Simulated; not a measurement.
# BiNb3, r2SCAN: a self-consistent calculation at fixed positions

Program: an electronic-structure code (development build), plane waves with its own PAW datasets. The cell is a known structure type with other elements put in, at an estimated volume. It was generated, and needn't be a real material.

## Input

Lengths are in Å, energies in eV and positions fractional. Keys for the starting density, mixing and convergence are left out.

```yaml
crystal:
  lattice:
    - [0.0, 3.09371743, 3.09371743]
    - [3.09371743, 0.0, 3.09371743]
    - [3.09371743, 3.09371743, 0.0]
  atoms:
    - { symbol: Bi, position: [0.0, 0.0, 0.0] }
    - { symbol: Nb, position: [0.5, 0.5, 0.5] }
    - { symbol: Nb, position: [0.25, 0.25, 0.25] }
    - { symbol: Nb, position: [0.75, 0.75, 0.75] }
kpoints:
  mp_grid: { grid: [5, 5, 5], shift: [0.0, 0.0, 0.0] }
magnetization:
  spin_polarized: false
scf:
  occupations: { method: fermi_dirac }
  lower_state_search: "off"
hamiltonian:
  pseudopotentials: { kind: paw }
  xc: r2scan
basis:
  ecutwfc: 500
```

## Result

- Free energy: -26097.5045 eV per cell, -6524.3761 eV per atom (its zero depends on the PAW datasets)
- Energy extrapolated to zero smearing: -26097.4566 eV per cell
- Valence electrons: 54
- k-points at the start of the run: 10
- Spin: not polarised

Electrons near each atom are the smooth valence density's integral over a sphere (radii in Å: Bi 1.40, Nb 1.40). The spheres may overlap, only waves up to 11 Å⁻¹ are summed, and the values aren't ionic charges.

| Atom | Electrons |
|---|---|
| Bi 1 | 13.68 |
| Nb 2 | 12.12 |
| Nb 3 | 12.14 |
| Nb 4 | 12.14 |

Long-wave Fourier components of the smooth valence density, as the integral over the cell of the density times exp(-iG·r), in electrons:

| h k l | d, Å | Re | Im |
|---|---|---|---|
| 0 0 1 | 3.572 | 1.14 | 0.00 |
| 0 1 0 | 3.572 | 1.14 | 0.00 |
| 1 0 0 | 3.572 | 1.14 | 0.00 |
| 1 1 1 | 3.572 | 1.14 | 0.00 |
| 0 1 1 | 3.094 | 0.99 | 0.00 |
| 1 0 1 | 3.094 | 0.99 | 0.00 |
| 1 1 0 | 3.094 | 0.99 | 0.00 |
| 0 1 -1 | 2.188 | 18.3 | 0.00 |
| 1 0 -1 | 2.188 | 18.3 | 0.00 |
| 1 1 2 | 2.188 | 18.3 | 0.00 |
| 1 2 1 | 2.188 | 18.3 | 0.00 |
| 1 -1 0 | 2.188 | 18.3 | 0.00 |
| 2 1 1 | 2.188 | 18.3 | 0.00 |
| 0 1 2 | 1.866 | 0.62 | 0.00 |

This state isn't known to be the ground state.
